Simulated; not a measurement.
# S6Mg2, PBE: a self-consistent calculation at fixed positions

Program: an electronic-structure code (development build), plane waves with its own PAW datasets. The cell is a crystal's, with a point defect. It was generated, and needn't be a real material.

## Input

Lengths are in Å, energies in eV and positions fractional. Keys for the starting density, mixing and convergence are left out.

```yaml
crystal:
  lattice:
    - [0.004589, 3.592648, 3.590889]
    - [3.541322, 0.019065, 3.576412]
    - [3.556313, 3.593163, 0.004075]
  atoms:
    - { symbol: S, position: [0.722237, 0.261189, 0.261656] }
    - { symbol: S, position: [0.227799, 0.71827, 0.314554] }
    - { symbol: S, position: [0.277174, 0.736487, 0.723778] }
    - { symbol: S, position: [0.738044, 0.293263, 0.770924] }
    - { symbol: S, position: [0.246094, 0.258563, 0.798827] }
    - { symbol: S, position: [0.783596, 0.700091, 0.214516] }
    - { symbol: Mg, position: [0.228923, 0.284243, 0.212949] }
    - { symbol: Mg, position: [0.77229, 0.76802, 0.72293] }
kpoints:
  mp_grid: { grid: [4, 5, 4], shift: [0.5, 0.5, 0.5] }
magnetization:
  spin_polarized: false
scf:
  occupations: { method: cold, width: 0.0572 }
  lower_state_search: "off"
hamiltonian:
  pseudopotentials: { kind: paw }
  xc: pbe
total_charge: 1
basis:
  ecutwfc: 420
```

## Result

- Free energy: -9264.4889 eV per cell, -1158.0611 eV per atom (its zero depends on the PAW datasets)
- Energy extrapolated to zero smearing: -9264.4884 eV per cell
- Valence electrons: 55
- k-points at the start of the run: 40
- Spin: not polarised

Electrons near each atom are the smooth valence density's integral over a sphere (radii in Å: S 1.32, Mg 1.40). The spheres may overlap, only waves up to 11 Å⁻¹ are summed, and the values aren't ionic charges.

| Atom | Electrons |
|---|---|
| S 1 | 5.63 |
| S 2 | 5.69 |
| S 3 | 5.69 |
| S 4 | 5.62 |
| S 5 | 5.69 |
| S 6 | 5.67 |
| Mg 7 | 10.06 |
| Mg 8 | 9.86 |

Long-wave Fourier components of the smooth valence density, as its integral over the cell times exp(-iG·r), in electrons:

| h k l | d, Å | Re | Im |
|---|---|---|---|
| 1 1 1 | 4.133 | -3.58 | -0.26 |
| 0 0 1 | 4.127 | 0.64 | 0.24 |
| 1 0 0 | 4.126 | 2.12 | -0.07 |
| 0 1 0 | 4.104 | -4.57 | 0.04 |
| 1 0 1 | 3.583 | -8.29 | -2.57 |
| 1 1 0 | 3.582 | -8.86 | 2.89 |
| 0 1 1 | 3.546 | -9.61 | -2.37 |
| 2 1 1 | 2.540 | 8.97 | 1.28 |
| 1 1 2 | 2.528 | 8.57 | 4.29 |
| 0 1 -1 | 2.527 | 8.76 | -6.32 |
| 1 0 -1 | 2.524 | 9.10 | -1.08 |
| 1 2 1 | 2.516 | 9.40 | -3.12 |
| 1 -1 0 | 2.514 | 8.88 | 0.73 |
| 2 1 2 | 2.164 | 2.27 | 1.05 |

This state isn't known to be the ground state.
